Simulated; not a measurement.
# Cl4C2Ag2S2, PBE with spin-orbit coupling: a self-consistent calculation at fixed positions

Program: an electronic-structure code (development build), plane waves with its own PAW datasets. The cell is a known structure type with other elements put in, at an estimated volume. It was generated, and needn't be a real material.

## Input

Lengths are in Å, energies in eV and positions fractional. Keys for the starting density, mixing and convergence are left out.

```yaml
crystal:
  lattice:
    - [3.671028, 0.0, 0.0]
    - [1.835514, -6.338093, 0.0]
    - [0.0, 0.0, -8.157429]
  atoms:
    - { symbol: Cl, position: [0.34378, 0.31244, 0.43785] }
    - { symbol: Cl, position: [0.65622, 0.68756, 0.93785] }
    - { symbol: Cl, position: [0.65622, 0.68756, 0.56215] }
    - { symbol: Cl, position: [0.34378, 0.31244, 0.06215] }
    - { symbol: C, position: [0.29152, 0.41696, 0.75] }
    - { symbol: C, position: [0.70848, 0.58304, 0.25] }
    - { symbol: Ag, position: [0.0, 0.0, 0.5] }
    - { symbol: Ag, position: [0.0, 0.0, 0.0] }
    - { symbol: S, position: [0.91903, 0.16194, 0.75] }
    - { symbol: S, position: [0.08097, 0.83806, 0.25] }
kpoints:
  mp_grid: { grid: [5, 3, 3], shift: [0.0, 0.5, 0.0] }
magnetization:
  noncollinear: true
  spin_orbit: true
scf:
  occupations: { method: gaussian, width: 0.0106 }
hamiltonian:
  pseudopotentials: { kind: paw_fr }
  xc: pbe
basis:
  ecutwfc: 420
```

## Result

- Free energy: -21799.6274 eV per cell, -2179.9627 eV per atom (its zero depends on the PAW datasets)
- Energy extrapolated to zero smearing: -21799.6272 eV per cell
- Valence electrons: 86
- k-points at the start of the run: 16
- Spin: spinor wavefunctions, with every site's spin moment under 0.01 μB

Electrons near each atom are the smooth valence density's integral over a sphere (radii in Å: Cl 1.28, C 1.06, Ag 1.40, S 1.32). The spheres may overlap, only waves up to 11 Å⁻¹ are summed, and the values aren't ionic charges.

| Atom | Electrons |
|---|---|
| Cl 1 | 6.08 |
| Cl 2 | 6.08 |
| Cl 3 | 6.08 |
| Cl 4 | 6.08 |
| C 5 | 2.88 |
| C 6 | 2.88 |
| Ag 7 | 18.16 |
| Ag 8 | 18.16 |
| S 9 | 5.29 |
| S 10 | 5.29 |

Long-wave Fourier components of the smooth valence density, as its integral over the cell times exp(-iG·r), in electrons:

| h k l | d, Å | Re | Im |
|---|---|---|---|
| 0 1 0 | 6.338 | 24.2 | 0.00 |
| 0 1 1 | 5.005 | 2.82 | 0.00 |
| 0 1 -1 | 5.005 | -2.82 | 0.00 |
| 0 0 2 | 4.079 | 30.5 | 0.00 |
| 1 0 0 | 3.526 | 22.8 | 0.00 |
| 1 1 0 | 3.526 | 22.8 | 0.00 |
| 0 1 2 | 3.430 | 23.8 | 0.00 |
| 0 1 -2 | 3.430 | 23.8 | 0.00 |
| 1 0 1 | 3.237 | -3.26 | 0.00 |
| 1 0 -1 | 3.237 | 3.26 | 0.00 |
| 1 1 1 | 3.237 | 3.27 | 0.00 |
| 1 1 -1 | 3.237 | -3.27 | 0.00 |
| 0 2 0 | 3.169 | 15.2 | 0.00 |
| 0 2 1 | 2.954 | 4.61 | 0.00 |

This state isn't known to be the ground state.
